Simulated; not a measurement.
# SnF2, PBE: a self-consistent calculation at fixed positions

Program: an electronic-structure code (development build), plane waves with its own PAW datasets. The cell is a known structure type with other elements put in, at an estimated volume. It was generated, and needn't be a real material.

## Input

Lengths are in Å, energies in eV and positions fractional. Keys for the starting density, mixing and convergence are left out.

```yaml
crystal:
  lattice:
    - [0.0, 2.78644, 2.78644]
    - [2.78644, 0.0, 2.78644]
    - [2.78644, 2.78644, 0.0]
  atoms:
    - { symbol: Sn, position: [0.0, 0.0, 0.0] }
    - { symbol: F, position: [0.25, 0.25, 0.25] }
    - { symbol: F, position: [0.75, 0.75, 0.75] }
kpoints:
  mp_grid: { grid: [6, 6, 6], shift: [0.0, 0.0, 0.0] }
magnetization:
  spin_polarized: false
scf:
  occupations: { method: fermi_dirac }
  lower_state_search: "off"
hamiltonian:
  pseudopotentials: { kind: paw }
  xc: pbe
basis:
  ecutwfc: 420
```

## Result

- Free energy: -7641.5967 eV per cell, -2547.1989 eV per atom (its zero depends on the PAW datasets)
- Energy extrapolated to zero smearing: -7641.5967 eV per cell
- Valence electrons: 28
- k-points at the start of the run: 16
- Spin: not polarised

Electrons near each atom are the smooth valence density's integral over a sphere (radii in Å: Sn 1.40, F 0.96). The spheres may overlap, only waves up to 11 Å⁻¹ are summed, and the values aren't ionic charges.

| Atom | Electrons |
|---|---|
| Sn 1 | 12.02 |
| F 2 | 6.71 |
| F 3 | 6.71 |

Long-wave Fourier components of the smooth valence density, as the integral over the cell of the density times exp(-iG·r), in electrons:

| h k l | d, Å | Re | Im |
|---|---|---|---|
| 0 0 1 | 3.217 | 8.61 | 0.00 |
| 0 1 0 | 3.217 | 8.61 | 0.00 |
| 1 0 0 | 3.217 | 8.61 | 0.00 |
| 1 1 1 | 3.217 | 8.61 | 0.00 |
| 0 1 1 | 2.786 | -2.94 | 0.00 |
| 1 0 1 | 2.786 | -2.94 | 0.00 |
| 1 1 0 | 2.786 | -2.94 | 0.00 |
| 0 1 -1 | 1.970 | 13.0 | 0.00 |
| 1 0 -1 | 1.970 | 13.0 | 0.00 |
| 1 1 2 | 1.970 | 13.0 | 0.00 |
| 1 2 1 | 1.970 | 13.0 | 0.00 |
| 1 -1 0 | 1.970 | 13.0 | 0.00 |
| 2 1 1 | 1.970 | 13.0 | 0.00 |
| 0 1 2 | 1.680 | 4.04 | 0.00 |

This state isn't known to be the ground state.
